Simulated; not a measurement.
# Al5CoDy, r2SCAN +U: a self-consistent calculation at fixed positions

Program: an electronic-structure code (development build), plane waves with its own PAW datasets. The cell is a known structure type with other elements put in, then strained and with its atoms displaced. It was generated, and needn't be a real material.

## Input

Lengths are in Å, energies in eV and positions fractional. Keys for the starting density, mixing and convergence are left out.

```yaml
crystal:
  lattice:
    - [4.141863, -0.106041, 0.036572]
    - [-0.106041, 4.053101, -0.039384]
    - [0.059607, -0.064191, 6.462709]
  atoms:
    - { symbol: Al, position: [0.056241, 0.507446, 0.294554] }
    - { symbol: Al, position: [0.539029, 0.949272, 0.304408] }
    - { symbol: Al, position: [0.948925, 0.519884, 0.68917] }
    - { symbol: Al, position: [0.476072, 0.027463, 0.699653] }
    - { symbol: Co, position: [0.006325, 0.000771, 0.494243], spin: 3.0 }
    - { symbol: Al, position: [0.527849, 0.494171, 0.999487] }
    - { symbol: Dy, position: [0.973314, 0.997269, 0.995401], spin: 5.0 }
kpoints:
  mp_grid: { grid: [4, 5, 3], shift: [0.5, 0.0, 0.5] }
magnetization:
  spin_polarized: true
scf:
  occupations: { method: fermi_dirac }
hamiltonian:
  pseudopotentials: { kind: paw }
  xc: r2scan
  hubbard:
    projectors: all-electron-ortho-atomic
    sites:
      - { species: Co, l: d, u_eff: 3.0 }
      - { species: Dy, l: f, u_eff: 2.55 }
basis:
  ecutwfc: 500
```

## Result

- Free energy: -18451.3274 eV per cell, -2635.9039 eV per atom (its zero depends on the PAW datasets)
- Energy extrapolated to zero smearing: -18451.2966 eV per cell
- Valence electrons: 52
- k-points at the start of the run: 30
- Spin: collinear
- Total spin moment of the cell: about 5.1 μB

Electrons near each atom are the smooth valence density's integral over a sphere (radii in Å: Al 1.40, Co 1.39, Dy 1.40). The spheres may overlap, only waves up to 11 Å⁻¹ are summed, and the values aren't ionic charges. The spin moments are the program's own, from other spheres that don't overlap.

| Atom | Electrons | Spin moment, μB |
|---|---|---|
| Al 1 | 2.41 | -0.01 |
| Al 2 | 2.42 | -0.01 |
| Al 3 | 2.40 | -0.01 |
| Al 4 | 2.37 | -0.01 |
| Co 5 | 17.34 | 0.03 |
| Al 6 | 2.41 | -0.01 |
| Dy 7 | 18.21 | 5.05 |

Long-wave Fourier components of the smooth valence density, as its integral over the cell times exp(-iG·r), in electrons:

| h k l | d, Å | Re | Im |
|---|---|---|---|
| 0 0 1 | 6.461 | 1.21 | -0.11 |
| 1 0 0 | 4.137 | 28.3 | 2.31 |
| 0 1 0 | 4.048 | 28.3 | 0.55 |
| 1 0 1 | 3.512 | -1.19 | 2.87 |
| 0 1 -1 | 3.460 | -1.03 | 0.20 |
| 1 0 -1 | 3.457 | -0.60 | 3.13 |
| 0 1 1 | 3.402 | -0.42 | 0.15 |
| 0 0 2 | 3.231 | 25.0 | 1.65 |
| 1 -1 0 | 2.971 | 23.6 | 1.34 |
| 1 1 0 | 2.822 | 22.8 | 1.65 |
| 1 -1 1 | 2.727 | 0.52 | 1.99 |
| 1 -1 -1 | 2.673 | -0.40 | 2.18 |
| 1 1 -1 | 2.587 | -0.34 | 2.60 |
| 1 1 1 | 2.585 | -0.30 | 2.37 |

This state isn't known to be the ground state. An open f shell has many self-consistent states, and a run often ends in a higher one.
